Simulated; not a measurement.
# Te2I2Bi2, BLYP: a self-consistent calculation at fixed positions

Program: an electronic-structure code (development build), plane waves with its own PAW datasets. The cell is strained, with displaced atoms. It was generated, and needn't be a real material.

## Input

Lengths are in Å, energies in eV and positions fractional. Keys for the starting density, mixing and convergence are left out.

```yaml
crystal:
  lattice:
    - [6.75417, 3.828309, 0.084952]
    - [-2.256692, 3.837494, -0.007984]
    - [4.578511, 0.023102, 7.062252]
  atoms:
    - { symbol: Te, position: [0.141047, 0.21462, 0.366751] }
    - { symbol: Te, position: [0.664349, 0.681317, 0.438621] }
    - { symbol: I, position: [0.266175, 0.335029, 0.755157] }
    - { symbol: I, position: [0.800079, 0.813663, 0.730076] }
    - { symbol: Bi, position: [0.954593, 0.993982, 0.025376] }
    - { symbol: Bi, position: [0.506631, 0.513919, 0.046069] }
kpoints:
  mp_grid: { grid: [3, 4, 3], shift: [0.5, 0.5, 0.5] }
magnetization:
  spin_polarized: false
scf:
  occupations: { method: cold, width: 0.0932 }
  lower_state_search: "off"
hamiltonian:
  pseudopotentials: { kind: paw }
  xc: blyp
basis:
  ecutwfc: 420
```

## Result

- Free energy: -53905.1784 eV per cell, -8984.1964 eV per atom (its zero depends on the PAW datasets)
- Energy extrapolated to zero smearing: -53905.1789 eV per cell
- Valence electrons: 96
- k-points at the start of the run: 18
- Spin: not polarised

Electrons near each atom are the smooth valence density's integral over a sphere (radii in Å: Te 1.40, I 1.40, Bi 1.40). The spheres may overlap, only waves up to 11 Å⁻¹ are summed, and the values aren't ionic charges.

| Atom | Electrons |
|---|---|
| Te 1 | 13.93 |
| Te 2 | 13.94 |
| I 3 | 15.02 |
| I 4 | 15.06 |
| Bi 5 | 12.60 |
| Bi 6 | 12.60 |

Long-wave Fourier components of the smooth valence density, as its integral over the cell times exp(-iG·r), in electrons:

| h k l | d, Å | Re | Im |
|---|---|---|---|
| 0 0 1 | 7.014 | 0.97 | 8.37 |
| 1 0 1 | 6.855 | -2.10 | -1.25 |
| 1 0 0 | 6.729 | 4.29 | 4.58 |
| 0 1 -1 | 4.247 | 7.23 | -2.44 |
| 0 1 0 | 4.239 | -3.85 | 1.21 |
| 1 0 2 | 4.045 | -0.05 | 16.6 |
| 1 0 -1 | 3.967 | 1.69 | -2.53 |
| 1 -1 1 | 3.888 | -0.98 | 5.32 |
| 2 0 1 | 3.881 | 3.93 | -1.72 |
| 1 1 0 | 3.835 | -13.2 | -1.18 |
| 0 0 2 | 3.507 | 0.20 | 8.17 |
| 2 0 2 | 3.428 | 50.1 | -21.5 |
| 1 -1 2 | 3.421 | -3.48 | 3.94 |
| 1 -1 0 | 3.381 | 57.9 | 13.9 |

This state isn't known to be the ground state.
